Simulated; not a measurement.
# Ge2Cu2S2, a composed functional: a self-consistent calculation at fixed positions

Program: an electronic-structure code (development build), plane waves with its own PAW datasets. The cell is a known structure type with other elements put in, at an estimated volume. It was generated, and needn't be a real material.

## Input

Lengths are in Å, energies in eV and positions fractional. Keys for the starting density, mixing and convergence are left out.

```yaml
crystal:
  lattice:
    - [3.487042, 0.0, 0.0]
    - [0.0, 3.487042, 0.0]
    - [0.0, 0.0, 7.727516]
  atoms:
    - { symbol: Ge, position: [0.0, 0.0, 0.0] }
    - { symbol: Ge, position: [0.5, 0.5, 0.0] }
    - { symbol: Cu, position: [0.0, 0.5, 0.277], spin: 1.0 }
    - { symbol: Cu, position: [0.5, 0.0, 0.723], spin: 1.0 }
    - { symbol: S, position: [0.0, 0.5, 0.622] }
    - { symbol: S, position: [0.5, 0.0, 0.378] }
kpoints:
  mp_grid: { grid: [3, 3, 1], shift: [0, 0, 0] }
magnetization:
  spin_polarized: true
scf:
  occupations: { method: methfessel_paxton, width: 0.0234 }
hamiltonian:
  pseudopotentials: { kind: paw }
  xc: { preset: r2scan0, exx: 0.152 }
basis:
  ecutwfc: 500
```

## Result

The hybrid ran on the mesh above. Its free energy and density were then corrected to a 5×5×3 mesh, by adding the change that an r2SCAN run showed between the two meshes.

- Free energy: -23672.8107 eV per cell, -3945.4685 eV per atom (its zero depends on the PAW datasets)
- Valence electrons: 78
- Spin: collinear
- Total spin moment of the cell: about 0.8 μB

Electrons near each atom are the smooth valence density's integral over a sphere (radii in Å: Ge 1.40, Cu 1.40, S 1.32). The spheres may overlap, only waves up to 11 Å⁻¹ are summed, and the values aren't ionic charges. The spin moments are the program's own, from other spheres that don't overlap.

| Atom | Electrons | Spin moment, μB |
|---|---|---|
| Ge 1 | 13.14 | 0.01 |
| Ge 2 | 13.14 | 0.01 |
| Cu 3 | 18.38 | 0.13 |
| Cu 4 | 18.38 | 0.13 |
| S 5 | 5.19 | 0.61 |
| S 6 | 5.19 | 0.61 |

Long-wave Fourier components of the smooth valence density, as its integral over the cell times exp(-iG·r), in electrons:

| h k l | d, Å | Re | Im |
|---|---|---|---|
| 0 0 1 | 7.728 | 12.3 | 0.00 |
| 0 0 2 | 3.864 | -8.15 | 0.00 |
| 0 1 1 | 3.178 | 0.00 | 25.5 |
| 0 1 -1 | 3.178 | 0.00 | -25.5 |
| 1 0 1 | 3.178 | 0.00 | -25.5 |
| 1 0 -1 | 3.178 | 0.00 | 25.5 |
| 0 1 2 | 2.589 | 0.00 | -5.10 |
| 0 1 -2 | 2.589 | 0.00 | 5.10 |
| 1 0 2 | 2.589 | 0.00 | 5.10 |
| 1 0 -2 | 2.589 | 0.00 | -5.10 |
| 0 0 3 | 2.576 | 33.5 | 0.00 |
| 1 1 0 | 2.466 | -12.7 | 0.00 |
| 1 -1 0 | 2.466 | -12.7 | 0.00 |
| 1 1 1 | 2.349 | 22.8 | 0.00 |

This state isn't known to be the ground state.
